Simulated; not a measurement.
# ZrPd, r2SCAN: a self-consistent calculation at fixed positions

Program: an electronic-structure code (development build), plane waves with its own PAW datasets. The system is an isolated atom, molecule or cluster in a periodic box.

## Input

Lengths are in Å, energies in eV and positions fractional. Keys for the starting density, mixing and convergence are left out.

```yaml
crystal:
  lattice:
    - [7.965917, 0.0, 0.0]
    - [0.0, 10.477609, 0.0]
    - [0.0, 0.0, 10.048972]
  atoms:
    - { symbol: Zr, position: [0.468776324, 0.383198452, 0.612044227], spin: 2.0 }
    - { symbol: Pd, position: [0.531223676, 0.616801548, 0.387955773], spin: 2.0 }
kpoints:
  mp_grid: { grid: [1, 1, 1], shift: [0.0, 0.0, 0.0] }
magnetization:
  spin_polarized: true
scf:
  occupations: { method: fermi_dirac }
hamiltonian:
  pseudopotentials: { kind: paw }
  xc: r2scan
basis:
  ecutwfc: 500
```

## Result

- Free energy: -11172.3103 eV per cell, -5586.1551 eV per atom (its zero depends on the PAW datasets)
- Energy extrapolated to zero smearing: -11172.2931 eV per cell
- Valence electrons: 30
- k-points at the start of the run: 1
- Spin: collinear
- Total spin moment of the cell: about 2.0 μB

Electrons near each atom are the smooth valence density's integral over a sphere (radii in Å: Zr 1.40, Pd 1.40). The spheres may overlap, only waves up to 11 Å⁻¹ are summed, and the values aren't ionic charges. The spin moments are the program's own, from other spheres that don't overlap.

| Atom | Electrons | Spin moment, μB |
|---|---|---|
| Zr 1 | 9.78 | 1.77 |
| Pd 2 | 16.97 | -0.37 |

Long-wave Fourier components of the smooth valence density, as its integral over the cell times exp(-iG·r), in electrons:

| h k l | d, Å | Re | Im |
|---|---|---|---|
| 0 1 0 | 10.478 | -21.2 | 4.35 |
| 0 0 1 | 10.049 | -21.7 | -4.21 |
| 1 0 0 | 7.966 | -26.8 | 1.30 |
| 0 1 1 | 7.253 | 26.8 | -0.19 |
| 0 1 -1 | 7.253 | 3.86 | -6.50 |
| 1 1 0 | 6.341 | 15.7 | -5.26 |
| 1 -1 0 | 6.341 | 22.4 | 3.36 |
| 1 0 1 | 6.242 | 22.7 | 3.19 |
| 1 0 -1 | 6.242 | 16.2 | -5.14 |
| 1 1 1 | 5.363 | -24.1 | 1.45 |
| 1 1 -1 | 5.363 | 1.30 | 6.52 |
| 1 -1 1 | 5.363 | -8.17 | -6.20 |
| 1 -1 -1 | 5.363 | -24.4 | 1.07 |
| 0 2 0 | 5.239 | 2.77 | -6.47 |

This state isn't known to be the ground state.
